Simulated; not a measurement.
# Tl2Cr4O8, PBE: a self-consistent calculation at fixed positions

Program: an electronic-structure code (development build), plane waves with its own PAW datasets. The cell is a known structure type with other elements put in, then strained and with its atoms displaced. It was generated, and needn't be a real material.

## Input

Lengths are in Å, energies in eV and positions fractional. Keys for the starting density, mixing and convergence are left out.

```yaml
crystal:
  lattice:
    - [0.102115, 4.559455, 4.469912]
    - [4.630364, 0.25982, 4.312207]
    - [4.719283, 4.490669, 0.170901]
  atoms:
    - { symbol: Tl, position: [0.372168, 0.370995, 0.381197] }
    - { symbol: Tl, position: [0.624645, 0.626712, 0.621568] }
    - { symbol: Cr, position: [0.005112, 0.990268, 0.002401] }
    - { symbol: Cr, position: [0.492537, 0.999588, 0.999856] }
    - { symbol: Cr, position: [0.996298, 0.997943, 0.502911] }
    - { symbol: Cr, position: [0.997159, 0.498574, 0.997599] }
    - { symbol: O, position: [0.235309, 0.223325, 0.23809] }
    - { symbol: O, position: [0.184412, 0.770487, 0.769297] }
    - { symbol: O, position: [0.228226, 0.224413, 0.816663] }
    - { symbol: O, position: [0.766302, 0.193623, 0.775531] }
    - { symbol: O, position: [0.803982, 0.24633, 0.228758] }
    - { symbol: O, position: [0.770913, 0.769108, 0.767863] }
    - { symbol: O, position: [0.236935, 0.802649, 0.226571] }
    - { symbol: O, position: [0.766591, 0.782793, 0.178333] }
kpoints:
  mp_grid: { grid: [4, 4, 4], shift: [0.0, 0.5, 0.0] }
magnetization:
  spin_polarized: false
scf:
  occupations: { method: fermi_dirac }
  lower_state_search: "off"
hamiltonian:
  pseudopotentials: { kind: paw }
  xc: pbe
basis:
  ecutwfc: 420
```

## Result

- Free energy: -40933.7396 eV per cell, -2923.8385 eV per atom (its zero depends on the PAW datasets)
- Energy extrapolated to zero smearing: -40933.3204 eV per cell
- Valence electrons: 130
- k-points at the start of the run: 32
- Spin: not polarised

Electrons near each atom are the smooth valence density's integral over a sphere (radii in Å: Tl 1.40, Cr 1.40, O 0.95). The spheres may overlap, only waves up to 11 Å⁻¹ are summed, and the values aren't ionic charges.

| Atom | Electrons |
|---|---|
| Tl 1 | 11.43 |
| Tl 2 | 11.40 |
| Cr 3 | 13.63 |
| Cr 4 | 13.74 |
| Cr 5 | 13.71 |
| Cr 6 | 13.84 |
| O 7 | 5.62 |
| O 8 | 5.66 |
| O 9 | 5.68 |
| O 10 | 5.65 |
| O 11 | 5.66 |
| O 12 | 5.65 |
| O 13 | 5.68 |
| O 14 | 5.66 |

Long-wave Fourier components of the smooth valence density, as its integral over the cell times exp(-iG·r), in electrons:

| h k l | d, Å | Re | Im |
|---|---|---|---|
| 1 1 1 | 5.329 | -17.5 | -0.92 |
| 1 0 0 | 5.176 | 17.0 | -0.44 |
| 0 0 1 | 5.048 | 17.5 | 0.41 |
| 0 1 0 | 4.921 | 17.5 | 0.68 |
| 0 1 1 | 4.621 | 0.16 | 0.76 |
| 1 0 1 | 4.383 | 0.12 | 0.57 |
| 1 1 0 | 4.296 | -0.49 | -0.27 |
| 1 1 2 | 3.249 | -17.3 | -1.00 |
| 2 1 1 | 3.191 | -17.1 | -0.66 |
| 1 2 1 | 3.147 | -16.4 | 1.03 |
| 1 0 -1 | 3.146 | 17.0 | -1.00 |
| 1 -1 0 | 3.115 | 16.1 | -1.85 |
| 0 1 -1 | 2.959 | 16.3 | 0.69 |
| 1 2 2 | 2.809 | 25.9 | 0.77 |

This state isn't known to be the ground state.
